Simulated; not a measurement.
# Au5Sr, a composed functional: a self-consistent calculation at fixed positions

Program: an electronic-structure code (development build), plane waves with its own PAW datasets. The cell is a known structure type with other elements put in, then strained and with its atoms displaced. It was generated, and needn't be a real material.

## Input

Lengths are in Å, energies in eV and positions fractional. Keys for the starting density, mixing and convergence are left out.

```yaml
crystal:
  lattice:
    - [5.491645, -0.016287, -0.018823]
    - [-2.759927, 4.779139, 0.006808]
    - [-0.015444, -0.002466, 4.527176]
  atoms:
    - { symbol: Au, position: [0.431434, 0.706391, 0.988799] }
    - { symbol: Au, position: [0.699898, 0.324777, 0.065963] }
    - { symbol: Sr, position: [0.030843, 0.041306, 0.004027] }
    - { symbol: Au, position: [0.473067, 0.050153, 0.52509] }
    - { symbol: Au, position: [0.53618, 0.489907, 0.576129] }
    - { symbol: Au, position: [0.100146, 0.50435, 0.496997] }
kpoints:
  mp_grid: { grid: [4, 4, 4], shift: [0.0, 0.5, 0.0] }
magnetization:
  spin_polarized: false
scf:
  occupations: { method: cold, width: 0.023 }
  lower_state_search: "off"
hamiltonian:
  pseudopotentials: { kind: paw }
  xc:
    exchange: { pbe: { weight: 1.0, kappa: 1.257, mu: 0.1332 } }
    correlation: pbe
basis:
  ecutwfc: 420
```

## Result

- Free energy: -68552.2800 eV per cell, -11425.3800 eV per atom (its zero depends on the PAW datasets)
- Energy extrapolated to zero smearing: -68552.2800 eV per cell
- Valence electrons: 105
- k-points at the start of the run: 32
- Spin: not polarised

Electrons near each atom are the smooth valence density's integral over a sphere (radii in Å: Au 1.40, Sr 1.40). The spheres may overlap, only waves up to 11 Å⁻¹ are summed, and the values aren't ionic charges.

| Atom | Electrons |
|---|---|
| Au 1 | 18.05 |
| Au 2 | 18.03 |
| Sr 3 | 8.10 |
| Au 4 | 18.26 |
| Au 5 | 18.38 |
| Au 6 | 18.03 |

Long-wave Fourier components of the smooth valence density, as the integral over the cell of the density times exp(-iG·r), in electrons:

| h k l | d, Å | Re | Im |
|---|---|---|---|
| 1 -1 0 | 4.772 | -18.1 | 1.96 |
| 0 1 0 | 4.771 | -20.7 | -6.08 |
| 1 0 0 | 4.747 | -29.9 | -1.32 |
| 0 0 1 | 4.527 | -7.83 | 3.86 |
| 1 -1 -1 | 3.293 | 7.40 | -0.86 |
| 1 0 -1 | 3.287 | -1.09 | 18.9 |
| 0 1 -1 | 3.286 | 12.6 | 6.47 |
| 0 1 1 | 3.282 | 3.80 | 3.00 |
| 1 -1 1 | 3.275 | 3.92 | 13.8 |
| 1 0 1 | 3.266 | 6.99 | 4.59 |
| 1 -2 0 | 2.759 | 16.3 | -13.2 |
| 2 -1 0 | 2.746 | 15.1 | 7.64 |
| 1 1 0 | 2.745 | 12.6 | -5.28 |
| 2 -2 0 | 2.386 | 10.6 | 0.77 |

This state isn't known to be the ground state.
